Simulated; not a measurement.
# Pr3Mg3Ag3, PBE: a self-consistent calculation at fixed positions

Program: an electronic-structure code (development build), plane waves with its own PAW datasets. The cell is a known structure type with other elements put in, then strained and with its atoms displaced. It was generated, and needn't be a real material.

## Input

Lengths are in Å, energies in eV and positions fractional. Keys for the starting density, mixing and convergence are left out.

```yaml
crystal:
  lattice:
    - [7.288411, -0.093824, -0.183365]
    - [-3.72546, 7.050677, 0.031166]
    - [-0.100576, -0.038329, 4.367766]
  atoms:
    - { symbol: Pr, position: [0.56085, 0.037368, 0.02953] }
    - { symbol: Pr, position: [0.436591, 0.426172, 0.967967] }
    - { symbol: Pr, position: [0.03181, 0.611422, 0.977414] }
    - { symbol: Mg, position: [0.20102, 0.982249, 0.47142] }
    - { symbol: Mg, position: [0.766565, 0.743156, 0.520428] }
    - { symbol: Mg, position: [0.018187, 0.247223, 0.522916] }
    - { symbol: Ag, position: [0.959735, 0.985081, 0.961633] }
    - { symbol: Ag, position: [0.669326, 0.348926, 0.497137] }
    - { symbol: Ag, position: [0.309522, 0.610541, 0.461295] }
kpoints:
  mp_grid: { grid: [3, 3, 4], shift: [0.0, 0.5, 0.5] }
magnetization:
  spin_polarized: false
scf:
  occupations: { method: fermi_dirac }
  lower_state_search: "off"
hamiltonian:
  pseudopotentials: { kind: paw }
  xc: pbe
basis:
  ecutwfc: 420
```

## Result

- Free energy: -49345.8093 eV per cell, -5482.8677 eV per atom (its zero depends on the PAW datasets)
- Energy extrapolated to zero smearing: -49345.0566 eV per cell
- Valence electrons: 126
- k-points at the start of the run: 18
- Spin: not polarised

Electrons near each atom are the smooth valence density's integral over a sphere (radii in Å: Pr 1.40, Mg 1.40, Ag 1.40). The spheres may overlap, only waves up to 11 Å⁻¹ are summed, and the values aren't ionic charges.

| Atom | Electrons |
|---|---|
| Pr 1 | 10.39 |
| Pr 2 | 10.45 |
| Pr 3 | 10.43 |
| Mg 4 | 9.02 |
| Mg 5 | 9.05 |
| Mg 6 | 8.99 |
| Ag 7 | 18.16 |
| Ag 8 | 18.18 |
| Ag 9 | 18.19 |

Long-wave Fourier components of the smooth valence density, as its integral over the cell times exp(-iG·r), in electrons:

| h k l | d, Å | Re | Im |
|---|---|---|---|
| 0 1 0 | 7.001 | -4.79 | -0.76 |
| 1 -1 0 | 6.527 | 7.01 | -1.96 |
| 1 0 0 | 6.394 | 5.60 | 0.43 |
| 0 0 1 | 4.363 | -15.1 | 1.79 |
| 1 -2 0 | 3.975 | 21.9 | -8.44 |
| 1 1 0 | 3.885 | 30.1 | 11.9 |
| 0 1 -1 | 3.734 | 19.2 | 1.54 |
| 1 0 -1 | 3.693 | 13.6 | -3.50 |
| 1 -1 -1 | 3.687 | 7.11 | -7.16 |
| 0 1 1 | 3.673 | 22.3 | 4.49 |
| 2 -1 0 | 3.640 | 31.2 | 9.16 |
| 1 -1 1 | 3.570 | 8.89 | 7.38 |
| 1 0 1 | 3.522 | 3.93 | 9.16 |
| 0 2 0 | 3.501 | 15.2 | -1.43 |

This state isn't known to be the ground state.
